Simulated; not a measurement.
# O8W2K4, a composed functional: a self-consistent calculation at fixed positions

Program: an electronic-structure code (development build), plane waves with its own PAW datasets. The cell is a known structure type with other elements put in, then strained and with its atoms displaced. It was generated, and needn't be a real material.

## Input

Lengths are in Å, energies in eV and positions fractional. Keys for the starting density, mixing and convergence are left out.

```yaml
crystal:
  lattice:
    - [0.059171, 5.067214, 5.045453]
    - [5.054706, 0.091772, 5.012852]
    - [5.123528, 5.103435, 0.02295]
  atoms:
    - { symbol: O, position: [0.265051, 0.256276, 0.237459] }
    - { symbol: O, position: [0.300039, 0.716047, 0.729532] }
    - { symbol: O, position: [0.274417, 0.235206, 0.69095] }
    - { symbol: O, position: [0.738525, 0.288416, 0.743795] }
    - { symbol: O, position: [0.703499, 0.252719, 0.290383] }
    - { symbol: O, position: [0.74994, 0.737638, 0.71636] }
    - { symbol: O, position: [0.257061, 0.724654, 0.242933] }
    - { symbol: O, position: [0.750641, 0.733531, 0.282347] }
    - { symbol: W, position: [0.37736, 0.361857, 0.3766] }
    - { symbol: W, position: [0.611433, 0.608256, 0.64312] }
    - { symbol: K, position: [0.009675, 0.978532, 0.0309] }
    - { symbol: K, position: [0.49593, 0.018882, 0.994692] }
    - { symbol: K, position: [0.014246, 0.994472, 0.51122] }
    - { symbol: K, position: [0.979919, 0.513707, 0.01024] }
kpoints:
  mp_grid: { grid: [3, 3, 3], shift: [0.0, 0.0, 0.0] }
magnetization:
  spin_polarized: false
scf:
  occupations: { method: fermi_dirac }
  lower_state_search: "off"
hamiltonian:
  pseudopotentials: { kind: paw }
  xc: { exchange: { b88: 0.35, pbe: 0.65 }, correlation: pbe }
basis:
  ecutwfc: 420
```

## Result

- Free energy: -31501.4607 eV per cell, -2250.1043 eV per atom (its zero depends on the PAW datasets)
- Energy extrapolated to zero smearing: -31501.4607 eV per cell
- Valence electrons: 112
- k-points at the start of the run: 14
- Spin: not polarised

Electrons near each atom are the smooth valence density's integral over a sphere (radii in Å: O 0.95, W 1.40, K 1.40). The spheres may overlap, only waves up to 11 Å⁻¹ are summed, and the values aren't ionic charges.

| Atom | Electrons |
|---|---|
| O 1 | 5.54 |
| O 2 | 5.71 |
| O 3 | 5.65 |
| O 4 | 5.67 |
| O 5 | 5.61 |
| O 6 | 5.54 |
| O 7 | 5.54 |
| O 8 | 5.52 |
| W 9 | 12.60 |
| W 10 | 12.86 |
| K 11 | 7.94 |
| K 12 | 7.92 |
| K 13 | 7.91 |
| K 14 | 7.91 |

Long-wave Fourier components of the smooth valence density, as its integral over the cell times exp(-iG·r), in electrons:

| h k l | d, Å | Re | Im |
|---|---|---|---|
| 1 1 1 | 5.885 | 6.77 | 2.23 |
| 0 0 1 | 5.849 | -6.41 | -0.61 |
| 1 0 0 | 5.794 | -7.32 | -0.77 |
| 0 1 0 | 5.744 | -5.48 | -0.39 |
| 0 1 1 | 5.058 | -0.86 | 0.00 |
| 1 0 1 | 5.038 | -0.50 | -3.11 |
| 1 1 0 | 5.017 | 0.89 | 1.40 |
| 1 1 2 | 3.616 | -18.7 | 1.60 |
| 2 1 1 | 3.575 | -16.9 | -1.99 |
| 1 0 -1 | 3.566 | 18.0 | 2.48 |
| 1 2 1 | 3.558 | -16.5 | -3.76 |
| 0 1 -1 | 3.536 | 16.2 | 4.04 |
| 1 -1 0 | 3.525 | 17.4 | -6.78 |
| 1 2 2 | 3.070 | 27.7 | -0.27 |

This state isn't known to be the ground state.
